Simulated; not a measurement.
# Ge4Ag4Li8, r2SCAN: a self-consistent calculation at fixed positions

Program: an electronic-structure code (development build), plane waves with its own PAW datasets. The cell matches entry 4341947 of the Crystallography Open Database, at 1.001 times its volume per atom.

## Input

Lengths are in Å, energies in eV and positions fractional. Keys for the starting density, mixing and convergence are left out.

```yaml
crystal:
  lattice:
    - [4.443588, 0.0, 0.0]
    - [-2.221794, 3.848265, 0.0]
    - [-2.221794, 1.282755, 14.24285]
  atoms:
    - { symbol: Ge, position: [0.28318, 0.71682, 0.84944] }
    - { symbol: Ge, position: [0.71682, 0.28318, 0.15056] }
    - { symbol: Ge, position: [0.52957, 0.47043, 0.58871] }
    - { symbol: Ge, position: [0.47043, 0.52957, 0.41129] }
    - { symbol: Ag, position: [0.96525, 0.03475, 0.89585] }
    - { symbol: Ag, position: [0.03475, 0.96525, 0.10415] }
    - { symbol: Ag, position: [0.21964, 0.78036, 0.65882] }
    - { symbol: Ag, position: [0.78036, 0.21964, 0.34118] }
    - { symbol: Li, position: [0.59294, 0.40706, 0.77882] }
    - { symbol: Li, position: [0.40706, 0.59294, 0.22118] }
    - { symbol: Li, position: [0.9038, 0.0962, 0.7115] }
    - { symbol: Li, position: [0.0962, 0.9038, 0.2885] }
    - { symbol: Li, position: [0.1586, 0.8414, 0.4757] }
    - { symbol: Li, position: [0.8414, 0.1586, 0.5243] }
    - { symbol: Li, position: [0.3451, 0.6549, 0.0352] }
    - { symbol: Li, position: [0.6549, 0.3451, 0.9648] }
kpoints:
  mp_grid: { grid: [5, 5, 2], shift: [0.5, 0.5, 0.0] }
magnetization:
  spin_polarized: false
scf:
  occupations: { method: cold, width: 0.1544 }
  lower_state_search: "off"
hamiltonian:
  pseudopotentials: { kind: paw }
  xc: r2scan
basis:
  ecutwfc: 500
```

## Result

- Free energy: -49273.6067 eV per cell, -3079.6004 eV per atom (its zero depends on the PAW datasets)
- Energy extrapolated to zero smearing: -49273.6093 eV per cell
- Valence electrons: 156
- k-points at the start of the run: 18
- Spin: not polarised

Electrons near each atom are the smooth valence density's integral over a sphere (radii in Å: Ge 1.40, Ag 1.40, Li 1.40). The spheres may overlap, only waves up to 11 Å⁻¹ are summed, and the values aren't ionic charges.

| Atom | Electrons |
|---|---|
| Ge 1 | 13.00 |
| Ge 2 | 13.00 |
| Ge 3 | 13.00 |
| Ge 4 | 13.00 |
| Ag 5 | 18.20 |
| Ag 6 | 18.20 |
| Ag 7 | 18.17 |
| Ag 8 | 18.17 |
| Li 9 | 2.74 |
| Li 10 | 2.74 |
| Li 11 | 2.81 |
| Li 12 | 2.81 |
| Li 13 | 2.82 |
| Li 14 | 2.82 |
| Li 15 | 2.79 |
| Li 16 | 2.79 |

Long-wave Fourier components of the smooth valence density, as the integral over the cell of the density times exp(-iG·r), in electrons:

| h k l | d, Å | Re | Im |
|---|---|---|---|
| 0 0 1 | 14.243 | 1.72 | 0.00 |
| 0 0 2 | 7.121 | -1.94 | 0.00 |
| 0 0 3 | 4.748 | -0.72 | 0.00 |
| 1 0 0 | 3.833 | 7.88 | 0.00 |
| 0 1 0 | 3.833 | 7.88 | 0.00 |
| 1 -1 -1 | 3.833 | 7.93 | 0.00 |
| 1 0 -1 | 3.787 | -0.46 | 0.00 |
| 0 1 1 | 3.787 | -0.46 | 0.00 |
| 1 -1 0 | 3.787 | -0.47 | 0.00 |
| 1 0 1 | 3.620 | 57.3 | 0.00 |
| 0 1 -1 | 3.620 | 57.3 | 0.00 |
| 1 -1 -2 | 3.620 | 57.4 | 0.00 |
| 0 0 4 | 3.561 | -61.9 | 0.00 |
| 1 0 -2 | 3.509 | 5.31 | 0.00 |

This state isn't known to be the ground state.
